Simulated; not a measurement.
# CH2I2, r2SCAN: a self-consistent calculation at fixed positions

Program: an electronic-structure code (development build), plane waves with its own PAW datasets. The system is an isolated atom, molecule or cluster in a periodic box.

## Input

Lengths are in Å, energies in eV and positions fractional. Keys for the starting density, mixing and convergence are left out.

```yaml
crystal:
  lattice:
    - [9.975833, 0.0, 0.0]
    - [0.0, 9.960982, 0.0]
    - [0.0, 0.0, 10.540816]
  atoms:
    - { symbol: C, position: [0.533058624, 0.470690301, 0.471003776] }
    - { symbol: H, position: [0.563575709, 0.386192781, 0.401607689] }
    - { symbol: I, position: [0.385617892, 0.613807219, 0.364948927] }
    - { symbol: H, position: [0.614382108, 0.551263524, 0.481174592] }
    - { symbol: I, position: [0.443909145, 0.403737276, 0.635051073] }
kpoints:
  mp_grid: { grid: [1, 1, 1], shift: [0.0, 0.0, 0.0] }
magnetization:
  spin_polarized: false
scf:
  occupations: { method: gaussian, width: 0.0232 }
  lower_state_search: "off"
hamiltonian:
  pseudopotentials: { kind: paw }
  xc: r2scan
basis:
  ecutwfc: 500
```

## Result

- Free energy: -15338.4833 eV per cell, -3067.6967 eV per atom (its zero depends on the PAW datasets)
- Energy extrapolated to zero smearing: -15338.4833 eV per cell
- Valence electrons: 40
- k-points at the start of the run: 1
- Spin: not polarised

Electrons near each atom are the smooth valence density's integral over a sphere (radii in Å: C 1.06, H 0.66, I 1.40). The spheres may overlap, only waves up to 11 Å⁻¹ are summed, and the values aren't ionic charges.

| Atom | Electrons |
|---|---|
| C 1 | 3.98 |
| H 2 | 0.79 |
| I 3 | 15.04 |
| H 4 | 0.80 |
| I 5 | 15.17 |

Long-wave Fourier components of the smooth valence density, as its integral over the cell times exp(-iG·r), in electrons:

| h k l | d, Å | Re | Im |
|---|---|---|---|
| 0 0 1 | 10.541 | -26.8 | -1.35 |
| 1 0 0 | 9.976 | -32.5 | -14.5 |
| 0 1 0 | 9.961 | -30.7 | 0.47 |
| 1 0 1 | 7.245 | 18.7 | 7.77 |
| 1 0 -1 | 7.245 | 25.2 | 9.61 |
| 0 1 1 | 7.240 | 34.5 | 0.36 |
| 0 1 -1 | 7.240 | 7.16 | -0.44 |
| 1 1 0 | 7.049 | 28.9 | 11.9 |
| 1 -1 0 | 7.049 | 21.3 | 8.96 |
| 1 1 1 | 5.859 | -28.4 | -13.0 |
| 1 1 -1 | 5.859 | -10.7 | -1.67 |
| 1 -1 1 | 5.859 | -1.81 | 3.08 |
| 1 -1 -1 | 5.859 | -27.7 | -13.0 |
| 0 0 2 | 5.270 | 0.63 | 2.05 |

This state isn't known to be the ground state.
